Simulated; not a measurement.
# Tb2Pb6, r2SCAN: a self-consistent calculation at fixed positions

Program: an electronic-structure code (development build), plane waves with its own PAW datasets. The cell is strained, with displaced atoms. It was generated, and needn't be a real material.

## Input

Lengths are in Å, energies in eV and positions fractional. Keys for the starting density, mixing and convergence are left out.

```yaml
crystal:
  lattice:
    - [4.784685, -0.105834, -4.784196]
    - [0.047055, 5.160841, 0.152889]
    - [4.879914, 0.199944, 4.879424]
  atoms:
    - { symbol: Tb, position: [0.011699, 0.033395, 0.021936] }
    - { symbol: Tb, position: [0.491699, 0.973906, 0.445758] }
    - { symbol: Pb, position: [0.235022, 0.499215, 0.749042] }
    - { symbol: Pb, position: [0.742346, 0.503379, 0.286956] }
    - { symbol: Pb, position: [0.964678, 0.949241, 0.513471] }
    - { symbol: Pb, position: [0.518527, 0.947485, 0.991214] }
    - { symbol: Pb, position: [0.2499, 0.48024, 0.25249] }
    - { symbol: Pb, position: [0.778038, 0.469436, 0.718033] }
kpoints:
  mp_grid: { grid: [3, 4, 3], shift: [0.0, 0.0, 0.0] }
magnetization:
  spin_polarized: false
scf:
  occupations: { method: fermi_dirac, width: 0.0614 }
  lower_state_search: standard
hamiltonian:
  pseudopotentials: { kind: paw }
  xc: r2scan
basis:
  ecutwfc: 500
```

## Result

- Free energy: -91430.4587 eV per cell, -11428.8073 eV per atom (its zero depends on the PAW datasets)
- Energy extrapolated to zero smearing: -91430.3830 eV per cell
- Valence electrons: 122
- k-points at the start of the run: 19
- Spin: not polarised

Electrons near each atom are the smooth valence density's integral over a sphere (radii in Å: Tb 1.40, Pb 1.40). The spheres may overlap, only waves up to 11 Å⁻¹ are summed, and the values aren't ionic charges.

| Atom | Electrons |
|---|---|
| Tb 1 | 16.72 |
| Tb 2 | 16.77 |
| Pb 3 | 12.03 |
| Pb 4 | 12.11 |
| Pb 5 | 12.10 |
| Pb 6 | 12.03 |
| Pb 7 | 12.07 |
| Pb 8 | 12.09 |

Long-wave Fourier components of the smooth valence density, as its integral over the cell times exp(-iG·r), in electrons:

| h k l | d, Å | Re | Im |
|---|---|---|---|
| 0 0 1 | 6.893 | -4.66 | -6.21 |
| 1 0 0 | 6.764 | 2.43 | 1.81 |
| 0 1 0 | 5.153 | 7.54 | 3.03 |
| 1 0 1 | 4.831 | 7.22 | 0.82 |
| 1 0 -1 | 4.824 | 8.54 | -12.4 |
| 0 1 1 | 4.243 | 5.78 | -10.1 |
| 1 -1 0 | 4.160 | -1.65 | 7.42 |
| 1 1 0 | 4.041 | -3.12 | -4.14 |
| 0 1 -1 | 4.020 | 3.99 | 0.54 |
| 1 -1 -1 | 3.634 | 8.69 | 11.3 |
| 1 1 1 | 3.556 | 6.34 | -0.93 |
| 1 -1 1 | 3.493 | 8.67 | 5.72 |
| 0 0 2 | 3.446 | 6.23 | 4.77 |
| 1 1 -1 | 3.419 | 9.55 | -6.46 |

This state isn't known to be the ground state.
